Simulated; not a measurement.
# Ba6P6Na6, a composed functional: a self-consistent calculation at fixed positions

Program: an electronic-structure code (development build), plane waves with its own PAW datasets. The cell is disordered. It was generated, and needn't be a real material. It carries a charge of +1 e.

## Input

Lengths are in Å, energies in eV and positions fractional. Keys for the starting density, mixing and convergence are left out.

```yaml
crystal:
  lattice:
    - [7.741255, -4.630448, 5.982414]
    - [1.425124, 6.293495, 0.512952]
    - [-1.445017, 0.433419, 9.179188]
  atoms:
    - { symbol: Ba, position: [0.265523, 0.35498, 0.219793] }
    - { symbol: Ba, position: [0.892364, 0.13948, 0.529689] }
    - { symbol: Ba, position: [0.451364, 0.888941, 0.924157] }
    - { symbol: Ba, position: [0.090174, 0.958698, 0.046835] }
    - { symbol: Ba, position: [0.415256, 0.647294, 0.457523] }
    - { symbol: Ba, position: [0.561926, 0.189742, 0.508067] }
    - { symbol: P, position: [0.992015, 0.308444, 0.795662] }
    - { symbol: P, position: [0.637975, 0.752889, 0.597629] }
    - { symbol: P, position: [0.180621, 0.857756, 0.310477] }
    - { symbol: P, position: [0.504221, 0.046152, 0.199958] }
    - { symbol: Na, position: [0.988414, 0.690531, 0.626748] }
    - { symbol: Na, position: [0.847851, 0.246757, 0.14957] }
    - { symbol: Na, position: [0.200877, 0.122751, 0.609642] }
    - { symbol: Na, position: [0.672759, 0.411711, 0.771346] }
    - { symbol: Na, position: [0.621098, 0.485879, 0.118617] }
    - { symbol: Na, position: [0.3665, 0.402212, 0.819524] }
    - { symbol: P, position: [0.745433, 0.840293, 0.864556] }
    - { symbol: P, position: [0.910003, 0.633221, 0.950325] }
kpoints:
  mp_grid: { grid: [2, 3, 2], shift: [0.5, 0.5, 0.0] }
magnetization:
  spin_polarized: false
scf:
  occupations: { method: fermi_dirac }
  lower_state_search: "off"
hamiltonian:
  pseudopotentials: { kind: paw }
  xc: { exchange: r2scan, correlation: pbesol }
total_charge: 1
basis:
  ecutwfc: 500
```

## Result

- Free energy: -49368.5364 eV per cell, -2742.6965 eV per atom (its zero depends on the PAW datasets)
- Energy extrapolated to zero smearing: -49368.3561 eV per cell
- Valence electrons: 143
- k-points at the start of the run: 6
- Spin: not polarised

Electrons near each atom are the smooth valence density's integral over a sphere (radii in Å: Ba 1.40, P 1.39, Na 1.40). The spheres may overlap, only waves up to 11 Å⁻¹ are summed, and the values aren't ionic charges.

| Atom | Electrons |
|---|---|
| Ba 1 | 7.40 |
| Ba 2 | 7.40 |
| Ba 3 | 7.42 |
| Ba 4 | 7.38 |
| Ba 5 | 7.40 |
| Ba 6 | 7.41 |
| P 7 | 4.15 |
| P 8 | 4.35 |
| P 9 | 4.29 |
| P 10 | 4.26 |
| Na 11 | 8.34 |
| Na 12 | 8.27 |
| Na 13 | 8.29 |
| Na 14 | 8.27 |
| Na 15 | 8.37 |
| Na 16 | 8.36 |
| P 17 | 4.17 |
| P 18 | 4.22 |

Long-wave Fourier components of the smooth valence density, as the integral over the cell of the density times exp(-iG·r), in electrons:

| h k l | d, Å | Re | Im |
|---|---|---|---|
| 1 0 0 | 9.464 | -7.75 | 1.69 |
| 1 0 1 | 8.349 | -7.68 | 7.11 |
| 0 0 1 | 8.294 | 0.44 | 11.1 |
| 0 1 0 | 6.194 | -2.47 | -12.8 |
| 1 -1 0 | 6.002 | 9.49 | -8.65 |
| 0 1 1 | 5.522 | -10.4 | -4.41 |
| 2 0 1 | 5.235 | -4.54 | 7.17 |
| 1 0 -1 | 5.195 | 3.71 | 3.04 |
| 1 -1 1 | 5.080 | 7.11 | 2.59 |
| 1 1 1 | 4.875 | -2.65 | -19.4 |
| 2 0 0 | 4.732 | 6.45 | 0.39 |
| 1 -1 -1 | 4.670 | -4.94 | -13.5 |
| 1 0 2 | 4.632 | 9.49 | -12.5 |
| 1 1 0 | 4.627 | 12.3 | -7.93 |

This state isn't known to be the ground state.
